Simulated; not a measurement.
# O6Ge6Li, r2SCAN: a self-consistent calculation at fixed positions

Program: an electronic-structure code (development build), plane waves with its own PAW datasets. The cell is a known structure type with other elements put in, at an estimated volume, with no exact symmetry. It was generated, and needn't be a real material.

## Input

Lengths are in Å, energies in eV and positions fractional. Keys for the starting density, mixing and convergence are left out.

```yaml
crystal:
  lattice:
    - [4.76277884, 0.00875962, -0.00225756]
    - [-2.37380385, 4.1850629, 0.0221846]
    - [-0.00345649, 0.03722539, 7.30462428]
  atoms:
    - { symbol: O, position: [0.480556, 0.980407, 0.277942] }
    - { symbol: O, position: [0.47156, 0.494891, 0.281322] }
    - { symbol: O, position: [0.982978, 0.455668, 0.237363] }
    - { symbol: O, position: [0.999924, 0.518081, 0.743841] }
    - { symbol: O, position: [0.503918, 0.458664, 0.750645] }
    - { symbol: O, position: [0.500973, 0.005495, 0.734592] }
    - { symbol: Ge, position: [0.985763, 0.006661, 0.360787] }
    - { symbol: Ge, position: [0.983463, 0.006447, 0.661377] }
    - { symbol: Ge, position: [0.344678, 0.650337, 0.479672] }
    - { symbol: Ge, position: [0.673651, 0.358157, 0.488664] }
    - { symbol: Li, position: [0.008042, 0.014098, 0.002048] }
    - { symbol: Ge, position: [0.319327, 0.644178, 0.005026] }
    - { symbol: Ge, position: [0.743954, 0.346474, 0.971034] }
kpoints:
  mp_grid: { grid: [4, 4, 3], shift: [0.5, 0.0, 0.0] }
magnetization:
  spin_polarized: false
scf:
  occupations: { method: fermi_dirac }
  lower_state_search: "off"
hamiltonian:
  pseudopotentials: { kind: paw }
  xc: r2scan
basis:
  ecutwfc: 500
```

## Result

- Free energy: -29414.0769 eV per cell, -2262.6213 eV per atom (its zero depends on the PAW datasets)
- Energy extrapolated to zero smearing: -29413.9668 eV per cell
- Valence electrons: 123
- k-points at the start of the run: 24
- Spin: not polarised

Electrons near each atom are the smooth valence density's integral over a sphere (radii in Å: O 0.95, Ge 1.40, Li 1.40). The spheres may overlap, only waves up to 11 Å⁻¹ are summed, and the values aren't ionic charges.

| Atom | Electrons |
|---|---|
| O 1 | 5.60 |
| O 2 | 5.70 |
| O 3 | 5.60 |
| O 4 | 5.62 |
| O 5 | 5.55 |
| O 6 | 5.52 |
| Ge 7 | 13.02 |
| Ge 8 | 12.98 |
| Ge 9 | 13.38 |
| Ge 10 | 13.05 |
| Li 11 | 2.85 |
| Ge 12 | 12.83 |
| Ge 13 | 13.12 |

Long-wave Fourier components of the smooth valence density, as its integral over the cell times exp(-iG·r), in electrons:

| h k l | d, Å | Re | Im |
|---|---|---|---|
| 0 0 1 | 7.304 | -14.9 | 0.58 |
| 0 1 0 | 4.189 | -12.3 | -3.00 |
| 1 0 0 | 4.147 | -2.34 | 2.93 |
| 1 -1 0 | 4.134 | -8.47 | 6.15 |
| 0 0 2 | 3.652 | 7.62 | 9.62 |
| 0 1 1 | 3.650 | -8.31 | 0.73 |
| 0 1 -1 | 3.618 | -12.8 | -1.63 |
| 1 0 1 | 3.613 | -5.91 | 0.99 |
| 1 -1 -1 | 3.607 | -20.6 | 1.30 |
| 1 0 -1 | 3.600 | 1.79 | -2.57 |
| 1 -1 1 | 3.589 | -10.0 | 1.37 |
| 0 1 2 | 2.767 | -15.3 | -1.08 |
| 1 0 2 | 2.747 | -11.8 | -3.25 |
| 1 -1 -2 | 2.745 | -14.4 | 3.75 |

This state isn't known to be the ground state.
